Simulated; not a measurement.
# YbOs3, LDA: a self-consistent calculation at fixed positions

Program: an electronic-structure code (development build), plane waves with its own PAW datasets. The cell is a known structure type with other elements put in, at an estimated volume. It was generated, and needn't be a real material.

## Input

Lengths are in Å, energies in eV and positions fractional. Keys for the starting density, mixing and convergence are left out.

```yaml
crystal:
  lattice:
    - [3.984345, 0.0, 0.0]
    - [0.0, 3.984345, 0.0]
    - [0.0, 0.0, 3.984345]
  atoms:
    - { symbol: Yb, position: [0.0, 0.0, 0.0] }
    - { symbol: Os, position: [0.0, 0.5, 0.5] }
    - { symbol: Os, position: [0.5, 0.0, 0.5] }
    - { symbol: Os, position: [0.5, 0.5, 0.0] }
kpoints:
  mp_grid: { grid: [5, 5, 5], shift: [0.5, 0.5, 0.5] }
magnetization:
  spin_polarized: false
scf:
  occupations: { method: fermi_dirac }
  lower_state_search: "off"
hamiltonian:
  pseudopotentials: { kind: paw }
  xc: lda
basis:
  ecutwfc: 420
```

## Result

- Free energy: -46914.4303 eV per cell, -11728.6076 eV per atom (its zero depends on the PAW datasets)
- Energy extrapolated to zero smearing: -46914.3236 eV per cell
- Valence electrons: 72
- k-points at the start of the run: 10
- Spin: not polarised

Electrons near each atom are the smooth valence density's integral over a sphere (radii in Å: Yb 1.40, Os 1.40). The spheres may overlap, only waves up to 11 Å⁻¹ are summed, and the values aren't ionic charges.

| Atom | Electrons |
|---|---|
| Yb 1 | 22.67 |
| Os 2 | 14.93 |
| Os 3 | 14.93 |
| Os 4 | 14.93 |

Long-wave Fourier components of the smooth valence density, as its integral over the cell times exp(-iG·r), in electrons:

| h k l | d, Å | Re | Im |
|---|---|---|---|
| 0 0 1 | 3.984 | 7.58 | 0.00 |
| 0 1 0 | 3.984 | 7.58 | 0.00 |
| 1 0 0 | 3.984 | 7.58 | 0.00 |
| 0 1 1 | 2.817 | 7.28 | 0.00 |
| 0 1 -1 | 2.817 | 7.28 | 0.00 |
| 1 0 1 | 2.817 | 7.28 | 0.00 |
| 1 0 -1 | 2.817 | 7.28 | 0.00 |
| 1 1 0 | 2.817 | 7.28 | 0.00 |
| 1 -1 0 | 2.817 | 7.28 | 0.00 |
| 1 1 1 | 2.300 | 32.8 | 0.00 |
| 1 1 -1 | 2.300 | 32.8 | 0.00 |
| 1 -1 1 | 2.300 | 32.8 | 0.00 |
| 1 -1 -1 | 2.300 | 32.8 | 0.00 |
| 0 0 2 | 1.992 | 26.7 | 0.00 |

This state isn't known to be the ground state.
